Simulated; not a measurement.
# W8Se8, r2SCAN: a self-consistent calculation at fixed positions

Program: an electronic-structure code (development build), plane waves with its own PAW datasets. The cell is a slab in vacuum. It was generated, and needn't be a real material.

## Input

Lengths are in Å, energies in eV and positions fractional. Keys for the starting density, mixing and convergence are left out.

```yaml
crystal:
  lattice:
    - [3.518258, 0.0, 0.0]
    - [-0.087936, -6.206882, 0.0]
    - [0.0, 0.0, 29.13492644]
  atoms:
    - { symbol: W, position: [0.986117, 0.251773, 0.292567] }
    - { symbol: W, position: [0.011672, 0.758381, 0.35371972] }
    - { symbol: W, position: [0.002496, 0.295572, 0.41393355] }
    - { symbol: W, position: [0.090533, 0.792843, 0.46552632] }
    - { symbol: W, position: [0.04095, 0.308475, 0.5279249] }
    - { symbol: W, position: [0.975415, 0.836428, 0.59024146] }
    - { symbol: W, position: [0.030963, 0.34649, 0.64747147] }
    - { symbol: W, position: [0.94742, 0.847801, 0.7066019] }
    - { symbol: Se, position: [0.491894, 0.92832, 0.29174606] }
    - { symbol: Se, position: [0.544998, 0.426135, 0.35624269] }
    - { symbol: Se, position: [0.540553, 0.96838, 0.41158086] }
    - { symbol: Se, position: [0.50416, 0.453281, 0.4708722] }
    - { symbol: Se, position: [0.50249, 0.972649, 0.53770668] }
    - { symbol: Se, position: [0.524744, 0.494552, 0.58971734] }
    - { symbol: Se, position: [0.491944, 0.033942, 0.64848066] }
    - { symbol: Se, position: [0.508594, 0.526028, 0.70825394] }
kpoints:
  mp_grid: { grid: [5, 3, 1], shift: [0.0, 0.0, 0.0] }
magnetization:
  spin_polarized: false
scf:
  occupations: { method: methfessel_paxton, width: 0.0471 }
  lower_state_search: "off"
hamiltonian:
  pseudopotentials: { kind: paw }
  xc: r2scan
efield:
  axis: 3
  dipole_correction: true
basis:
  ecutwfc: 500
```

## Result

- Free energy: -126986.2962 eV per cell, -7936.6435 eV per atom (its zero depends on the PAW datasets)
- Energy extrapolated to zero smearing: -126986.2954 eV per cell
- Valence electrons: 240
- k-points at the start of the run: 8
- Spin: not polarised

Electrons near each atom are the smooth valence density's integral over a sphere (radii in Å: W 1.40, Se 1.40). The spheres may overlap, only waves up to 11 Å⁻¹ are summed, and the values aren't ionic charges.

| Atom | Electrons |
|---|---|
| W 1 | 12.01 |
| W 2 | 12.14 |
| W 3 | 12.40 |
| W 4 | 12.23 |
| W 5 | 12.26 |
| W 6 | 12.36 |
| W 7 | 12.30 |
| W 8 | 12.09 |
| Se 9 | 15.09 |
| Se 10 | 15.36 |
| Se 11 | 15.37 |
| Se 12 | 15.44 |
| Se 13 | 15.39 |
| Se 14 | 15.31 |
| Se 15 | 15.33 |
| Se 16 | 15.11 |

Long-wave Fourier components of the smooth valence density, as its integral over the cell times exp(-iG·r), in electrons:

| h k l | d, Å | Re | Im |
|---|---|---|---|
| 0 0 1 | 29.135 | -161 | 1.03 |
| 0 0 2 | 14.568 | 13.4 | -0.76 |
| 0 0 3 | 9.712 | 52.4 | -0.87 |
| 0 0 4 | 7.284 | -16.2 | 2.36 |
| 0 1 0 | 6.207 | 2.28 | -1.11 |
| 0 1 1 | 6.071 | -8.14 | -6.42 |
| 0 1 -1 | 6.071 | 9.20 | 13.1 |
| 0 0 5 | 5.827 | -22.9 | -1.98 |
| 0 1 2 | 5.710 | -2.19 | -5.55 |
| 0 1 -2 | 5.710 | -6.05 | -4.87 |
| 0 1 3 | 5.230 | 10.2 | 15.8 |
| 0 1 -3 | 5.230 | -5.87 | -14.1 |
| 0 0 6 | 4.856 | 5.08 | -0.09 |
| 0 1 4 | 4.724 | 0.55 | -2.86 |

This state isn't known to be the ground state.
